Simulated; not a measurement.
# Cl2N2Ti2, PBE0: a self-consistent calculation at fixed positions

Program: an electronic-structure code (development build), plane waves with its own PAW datasets. The cell is strained, with displaced atoms. It was generated, and needn't be a real material.

## Input

Lengths are in Å, energies in eV and positions fractional. Keys for the starting density, mixing and convergence are left out.

```yaml
crystal:
  lattice:
    - [3.85966, -0.042911, -0.005074]
    - [-0.035511, 3.177633, -0.056593]
    - [-0.010057, -0.135542, 7.284275]
  atoms:
    - { symbol: Cl, position: [0.007771, 0.002543, 0.345482], spin: 0.0 }
    - { symbol: Cl, position: [0.525055, 0.51328, 0.676464], spin: 0.0 }
    - { symbol: "N", position: [0.010538, 0.037434, 0.936562], spin: 0.0 }
    - { symbol: "N", position: [0.505459, 0.499497, 0.03352], spin: 0.0 }
    - { symbol: Ti, position: [0.011806, 0.524872, 0.085211], spin: 1.0 }
    - { symbol: Ti, position: [0.508286, 0.006907, 0.907188], spin: 1.0 }
kpoints:
  mp_grid: { grid: [3, 3, 2], shift: [0, 0, 0] }
magnetization:
  spin_polarized: true
scf:
  occupations: { method: fermi_dirac }
hamiltonian:
  pseudopotentials: { kind: paw }
  xc: pbe0
basis:
  ecutwfc: 420
```

## Result

The hybrid ran on the mesh above. Its free energy and density were then corrected to a 5×6×3 mesh, by adding the change that a PBE run showed between the two meshes.

- Free energy: -7935.7971 eV per cell, -1322.6329 eV per atom (its zero depends on the PAW datasets)
- Valence electrons: 48
- k-points at the start of the run: 10
- Spin: collinear, with every site's spin moment under 0.01 μB

Electrons near each atom are the smooth valence density's integral over a sphere (radii in Å: Cl 1.28, N 1.02, Ti 1.40). The spheres may overlap, only waves up to 11 Å⁻¹ are summed, and the values aren't ionic charges.

| Atom | Electrons |
|---|---|
| Cl 1 | 6.27 |
| Cl 2 | 6.37 |
| N 3 | 5.21 |
| N 4 | 5.31 |
| Ti 5 | 11.95 |
| Ti 6 | 12.52 |

Long-wave Fourier components of the smooth valence density, as its integral over the cell times exp(-iG·r), in electrons:

| h k l | d, Å | Re | Im |
|---|---|---|---|
| 0 0 1 | 7.281 | 20.8 | 1.73 |
| 1 0 0 | 3.859 | -0.02 | 0.18 |
| 0 0 2 | 3.640 | 9.29 | 2.21 |
| 1 0 -1 | 3.414 | 0.58 | 12.6 |
| 1 0 1 | 3.405 | -1.70 | -13.5 |
| 0 1 0 | 3.175 | 0.01 | 0.25 |
| 0 1 -1 | 2.950 | -1.51 | -3.64 |
| 0 1 1 | 2.873 | -0.03 | 3.33 |
| 1 0 -2 | 2.652 | 0.60 | 2.89 |
| 1 0 2 | 2.644 | 0.46 | -3.66 |
| 1 -1 0 | 2.479 | -1.20 | -0.33 |
| 0 1 -2 | 2.437 | -2.30 | -18.3 |
| 0 0 3 | 2.427 | 7.00 | -0.10 |
| 1 1 0 | 2.425 | -1.33 | 0.26 |

This state isn't known to be the ground state. A hybrid can settle in a wrong state on a partly filled d or f shell, so these values are doubtful.
